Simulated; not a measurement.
# Ti2O4, r2SCAN with spin-orbit coupling: a self-consistent calculation at fixed positions

Program: an electronic-structure code (development build), plane waves with its own PAW datasets. The cell is strained, with displaced atoms. It was generated, and needn't be a real material.

## Input

Lengths are in Å, energies in eV and positions fractional. Keys for the starting density, mixing and convergence are left out.

```yaml
crystal:
  lattice:
    - [-1.87770198, 1.8666775, 4.72259581]
    - [1.83822496, -1.87310004, 4.70945744]
    - [1.87897223, 1.87437029, -4.72514862]
  atoms:
    - { symbol: Ti, position: [0.99734264, 0.006732, 0.99297577], spin: 1, spin_axis: [0.34671, 0.34586, -0.87188] }
    - { symbol: Ti, position: [0.79325889, 0.25961598, 0.52522402], spin: 1, spin_axis: [0.34671, 0.34586, -0.87188] }
    - { symbol: O, position: [0.17541705, 0.1759566, 0.01109534] }
    - { symbol: O, position: [0.97672028, 0.43625256, 0.5248095] }
    - { symbol: O, position: [0.58183511, 0.09996074, 0.52874997] }
    - { symbol: O, position: [0.82797379, 0.82409975, 0.99028936] }
kpoints:
  mp_grid: { grid: [5, 5, 7], shift: [0.5, 0.5, 0.0] }
magnetization:
  noncollinear: true
  spin_orbit: true
scf:
  occupations: { method: gaussian, width: 0.0591 }
hamiltonian:
  pseudopotentials: { kind: paw_fr }
  xc: r2scan
basis:
  ecutwfc: 500
```

## Result

- Free energy: -7284.6084 eV per cell, -1214.1014 eV per atom (its zero depends on the PAW datasets)
- Energy extrapolated to zero smearing: -7284.6084 eV per cell
- Valence electrons: 48
- k-points at the start of the run: 175
- Spin: spinor wavefunctions, with every site's spin moment under 0.01 μB

Electrons near each atom are the smooth valence density's integral over a sphere (radii in Å: Ti 1.40, O 0.95). The spheres may overlap, only waves up to 11 Å⁻¹ are summed, and the values aren't ionic charges.

| Atom | Electrons |
|---|---|
| Ti 1 | 14.05 |
| Ti 2 | 12.70 |
| O 3 | 6.08 |
| O 4 | 5.97 |
| O 5 | 5.91 |
| O 6 | 6.02 |

Long-wave Fourier components of the smooth valence density, as its integral over the cell times exp(-iG·r), in electrons:

| h k l | d, Å | Re | Im |
|---|---|---|---|
| 1 1 -1 | 4.716 | 1.68 | 0.01 |
| 0 1 -1 | 3.479 | 11.9 | 12.0 |
| 1 0 0 | 3.476 | 15.2 | 10.9 |
| 1 0 -1 | 3.468 | 12.1 | -11.1 |
| 0 1 0 | 3.448 | 11.3 | -13.0 |
| 0 0 1 | 2.638 | 0.21 | 2.70 |
| 1 -1 0 | 2.636 | 0.32 | 2.25 |
| 2 1 -2 | 2.410 | -1.16 | -1.77 |
| 1 2 -2 | 2.409 | -1.78 | 0.71 |
| 2 1 -1 | 2.405 | -2.14 | 1.24 |
| 1 2 -1 | 2.391 | -2.19 | -2.15 |
| 2 2 -2 | 2.358 | 7.12 | -2.51 |
| 1 1 -2 | 2.309 | 2.84 | -0.93 |
| 2 0 -1 | 2.306 | 1.43 | -0.98 |

This state isn't known to be the ground state.
